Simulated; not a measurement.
# IrZr, r2SCAN: a self-consistent calculation at fixed positions

Program: an electronic-structure code (development build), plane waves with its own PAW datasets. The cell is a known structure type with other elements put in, at an estimated volume. It was generated, and needn't be a real material.

## Input

Lengths are in Å, energies in eV and positions fractional. Keys for the starting density, mixing and convergence are left out.

```yaml
crystal:
  lattice:
    - [3.298413, 0.0, 0.0]
    - [0.0, 3.298413, 0.0]
    - [0.0, 0.0, 3.298413]
  atoms:
    - { symbol: Ir, position: [0.0, 0.0, 0.0] }
    - { symbol: Zr, position: [0.5, 0.5, 0.5] }
kpoints:
  mp_grid: { grid: [6, 6, 6], shift: [0.0, 0.0, 0.0] }
magnetization:
  spin_polarized: false
scf:
  occupations: { method: fermi_dirac }
  lower_state_search: "off"
hamiltonian:
  pseudopotentials: { kind: paw }
  xc: r2scan
basis:
  ecutwfc: 500
```

## Result

- Free energy: -16145.4977 eV per cell, -8072.7489 eV per atom (its zero depends on the PAW datasets)
- Energy extrapolated to zero smearing: -16145.4755 eV per cell
- Valence electrons: 29
- k-points at the start of the run: 20
- Spin: not polarised

Electrons near each atom are the smooth valence density's integral over a sphere (radii in Å: Ir 1.40, Zr 1.40). The spheres may overlap, only waves up to 11 Å⁻¹ are summed, and the values aren't ionic charges.

| Atom | Electrons |
|---|---|
| Ir 1 | 16.08 |
| Zr 2 | 10.07 |

Long-wave Fourier components of the smooth valence density, as its integral over the cell times exp(-iG·r), in electrons:

| h k l | d, Å | Re | Im |
|---|---|---|---|
| 0 0 1 | 3.298 | 4.40 | 0.00 |
| 0 1 0 | 3.298 | 4.40 | 0.00 |
| 1 0 0 | 3.298 | 4.40 | 0.00 |
| 0 1 1 | 2.332 | 11.4 | 0.00 |
| 0 1 -1 | 2.332 | 11.4 | 0.00 |
| 1 0 1 | 2.332 | 11.4 | 0.00 |
| 1 0 -1 | 2.332 | 11.4 | 0.00 |
| 1 1 0 | 2.332 | 11.4 | 0.00 |
| 1 -1 0 | 2.332 | 11.4 | 0.00 |
| 1 1 1 | 1.904 | 2.23 | 0.00 |
| 1 1 -1 | 1.904 | 2.23 | 0.00 |
| 1 -1 1 | 1.904 | 2.23 | 0.00 |
| 1 -1 -1 | 1.904 | 2.23 | 0.00 |
| 0 0 2 | 1.649 | 5.67 | 0.00 |

This state isn't known to be the ground state.
